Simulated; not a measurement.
# NdCuGa3, PBE: a self-consistent calculation at fixed positions

Program: an electronic-structure code (development build), plane waves with its own PAW datasets. The cell is strained, with displaced atoms. It was generated, and needn't be a real material.

## Input

Lengths are in Å, energies in eV and positions fractional. Keys for the starting density, mixing and convergence are left out.

```yaml
crystal:
  lattice:
    - [-0.015549, 4.26055, 0.002359]
    - [4.292175, -0.015549, 0.008579]
    - [2.12769, 2.11958, -5.291925]
  atoms:
    - { symbol: Nd, position: [0.576388, 0.555414, 0.861881], spin: 3.0 }
    - { symbol: Cu, position: [0.13629, 0.170938, 0.665731], spin: 1.0 }
    - { symbol: Ga, position: [0.945426, 0.950339, 0.10299] }
    - { symbol: Ga, position: [0.819357, 0.333085, 0.349397] }
    - { symbol: Ga, position: [0.301918, 0.844521, 0.35527] }
kpoints:
  mp_grid: { grid: [5, 5, 4], shift: [0.0, 0.5, 0.0] }
magnetization:
  spin_polarized: true
scf:
  occupations: { method: fermi_dirac }
hamiltonian:
  pseudopotentials: { kind: paw }
  xc: pbe
basis:
  ecutwfc: 420
```

## Result

- Free energy: -25307.2329 eV per cell, -5061.4466 eV per atom (its zero depends on the PAW datasets)
- Energy extrapolated to zero smearing: -25307.1519 eV per cell
- Valence electrons: 72
- k-points at the start of the run: 51
- Spin: collinear
- Total spin moment of the cell: about 3.5 μB

Electrons near each atom are the smooth valence density's integral over a sphere (radii in Å: Nd 1.40, Cu 1.40, Ga 1.40). The spheres may overlap, only waves up to 11 Å⁻¹ are summed, and the values aren't ionic charges. The spin moments are the program's own, from other spheres that don't overlap.

| Atom | Electrons | Spin moment, μB |
|---|---|---|
| Nd 1 | 11.52 | 3.30 |
| Cu 2 | 18.59 | 0.00 |
| Ga 3 | 12.37 | -0.01 |
| Ga 4 | 12.06 | 0.00 |
| Ga 5 | 12.08 | 0.00 |

Long-wave Fourier components of the smooth valence density, as its integral over the cell times exp(-iG·r), in electrons:

| h k l | d, Å | Re | Im |
|---|---|---|---|
| 0 0 1 | 5.297 | -6.42 | -1.94 |
| 0 1 0 | 3.984 | 10.0 | -8.48 |
| 0 1 1 | 3.973 | 9.59 | 5.69 |
| 1 0 0 | 3.954 | 13.7 | -5.12 |
| 1 0 1 | 3.951 | 6.38 | 8.54 |
| 1 -1 0 | 3.035 | 12.0 | -0.65 |
| 1 1 1 | 3.013 | 11.8 | 3.00 |
| 0 1 -1 | 2.732 | -11.0 | 13.2 |
| 0 1 2 | 2.722 | -9.82 | -11.4 |
| 1 0 -1 | 2.720 | -10.5 | 11.4 |
| 1 0 2 | 2.717 | -10.3 | -14.9 |
| 0 0 2 | 2.649 | -10.0 | 1.55 |
| 1 -1 1 | 2.636 | 9.22 | 23.8 |
| 1 -1 -1 | 2.631 | 17.6 | -23.7 |

This state isn't known to be the ground state. An open f shell has many self-consistent states, and a run often ends in a higher one.
